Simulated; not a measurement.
# Pd2P2Sr, r2SCAN: a self-consistent calculation at fixed positions

Program: an electronic-structure code (development build), plane waves with its own PAW datasets. The cell is a crystal's, with a point defect. It was generated, and needn't be a real material.

## Input

Lengths are in Å, energies in eV and positions fractional. Keys for the starting density, mixing and convergence are left out.

```yaml
crystal:
  lattice:
    - [-0.005507, 4.09468, -0.000989]
    - [4.103716, -0.005507, -0.004788]
    - [2.054591, 2.04572, -4.704]
  atoms:
    - { symbol: Pd, position: [0.391782, 0.345263, 0.231163] }
    - { symbol: P, position: [0.651051, 0.628587, 0.754329] }
    - { symbol: P, position: [0.746589, 0.19051, 0.508848] }
    - { symbol: Pd, position: [0.235618, 0.731979, 0.52234] }
    - { symbol: Sr, position: [0.931384, 0.982039, 0.012715] }
kpoints:
  mp_grid: { grid: [5, 5, 4], shift: [0.0, 0.0, 0.0] }
magnetization:
  spin_polarized: false
scf:
  occupations: { method: fermi_dirac }
  lower_state_search: "off"
hamiltonian:
  pseudopotentials: { kind: paw }
  xc: r2scan
basis:
  ecutwfc: 500
```

## Result

- Free energy: -19046.4980 eV per cell, -3809.2996 eV per atom (its zero depends on the PAW datasets)
- Energy extrapolated to zero smearing: -19046.4603 eV per cell
- Valence electrons: 56
- k-points at the start of the run: 51
- Spin: not polarised

Electrons near each atom are the smooth valence density's integral over a sphere (radii in Å: Pd 1.40, P 1.39, Sr 1.40). The spheres may overlap, only waves up to 11 Å⁻¹ are summed, and the values aren't ionic charges.

| Atom | Electrons |
|---|---|
| Pd 1 | 17.91 |
| P 2 | 5.36 |
| P 3 | 4.97 |
| Pd 4 | 17.87 |
| Sr 5 | 8.27 |

Long-wave Fourier components of the smooth valence density, as the integral over the cell of the density times exp(-iG·r), in electrons:

| h k l | d, Å | Re | Im |
|---|---|---|---|
| 0 0 1 | 4.701 | -9.25 | -9.79 |
| 0 1 1 | 3.764 | -9.30 | -6.36 |
| 0 1 0 | 3.758 | -4.20 | 2.39 |
| 1 0 1 | 3.755 | -5.77 | 21.0 |
| 1 0 0 | 3.753 | -5.54 | -14.8 |
| 1 -1 0 | 2.902 | 3.77 | -1.26 |
| 1 1 1 | 2.895 | 3.75 | 2.56 |
| 0 1 2 | 2.494 | 9.62 | 17.0 |
| 1 0 2 | 2.489 | 8.18 | -0.76 |
| 1 0 -1 | 2.488 | 6.96 | 2.58 |
| 0 1 -1 | 2.488 | 13.7 | -13.6 |
| 1 -1 -1 | 2.471 | 17.7 | 10.2 |
| 1 -1 1 | 2.468 | 12.5 | -9.76 |
| 1 1 2 | 2.467 | 17.2 | -7.45 |

This state isn't known to be the ground state.
